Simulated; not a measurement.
# KCu2Se2, a composed functional: a self-consistent calculation at fixed positions

Program: an electronic-structure code (development build), plane waves with its own PAW datasets. The cell is strained, with displaced atoms. It was generated, and needn't be a real material.

## Input

Lengths are in Å, energies in eV and positions fractional. Keys for the starting density, mixing and convergence are left out.

```yaml
crystal:
  lattice:
    - [-2.793835, 2.844782, 0.069471]
    - [2.552815, -0.073027, 6.467493]
    - [2.749232, 2.800399, -0.111814]
  atoms:
    - { symbol: K, position: [0.486486, 0.958538, 0.537982] }
    - { symbol: Cu, position: [0.246932, 0.491374, 0.22701], spin: 1.0 }
    - { symbol: Cu, position: [0.772596, 0.502546, 0.832093], spin: -1.0 }
    - { symbol: Se, position: [0.215995, 0.296281, 0.841607] }
    - { symbol: Se, position: [0.835473, 0.717743, 0.109381] }
kpoints:
  mp_grid: { grid: [3, 2, 3], shift: [0, 0, 0] }
magnetization:
  spin_polarized: true
scf:
  occupations: { method: fermi_dirac }
hamiltonian:
  pseudopotentials: { kind: paw }
  xc: { preset: r2scan0, exx: 0.162 }
basis:
  ecutwfc: 500
```

## Result

The hybrid ran on the mesh above. Its free energy and density were then corrected to a 5×3×5 mesh, by adding the change that an r2SCAN run showed between the two meshes.

- Free energy: -25759.5269 eV per cell, -5151.9054 eV per atom (its zero depends on the PAW datasets)
- Valence electrons: 79
- k-points at the start of the run: 10
- Spin: collinear
- Total spin moment of the cell: about -0.3 μB

Electrons near each atom are the smooth valence density's integral over a sphere (radii in Å: K 1.40, Cu 1.40, Se 1.40). The spheres may overlap, only waves up to 11 Å⁻¹ are summed, and the values aren't ionic charges. The spin moments are the program's own, from other spheres that don't overlap.

| Atom | Electrons | Spin moment, μB |
|---|---|---|
| K 1 | 7.89 | 0.00 |
| Cu 2 | 18.86 | -0.08 |
| Cu 3 | 19.16 | -0.05 |
| Se 4 | 15.26 | -0.06 |
| Se 5 | 15.51 | -0.04 |

Long-wave Fourier components of the smooth valence density, as its integral over the cell times exp(-iG·r), in electrons:

| h k l | d, Å | Re | Im |
|---|---|---|---|
| 0 1 0 | 6.547 | -35.3 | 1.63 |
| 1 0 0 | 3.851 | 5.62 | -2.15 |
| 0 0 1 | 3.816 | 20.8 | 2.05 |
| 1 -1 0 | 3.774 | 12.7 | -1.21 |
| 0 1 1 | 3.696 | -3.40 | 3.29 |
| 0 2 0 | 3.273 | 14.7 | 5.63 |
| 0 1 -1 | 3.004 | -31.7 | -0.37 |
| 1 1 0 | 2.997 | -29.3 | 2.87 |
| 1 -2 0 | 2.891 | -20.3 | 3.18 |
| 0 2 1 | 2.835 | -13.2 | -4.29 |
| 1 0 1 | 2.822 | -0.83 | 5.49 |
| 1 -1 -1 | 2.767 | -2.75 | -7.97 |
| 1 0 -1 | 2.611 | 22.0 | 7.44 |
| 1 -1 1 | 2.607 | 30.6 | -8.34 |

This state isn't known to be the ground state.
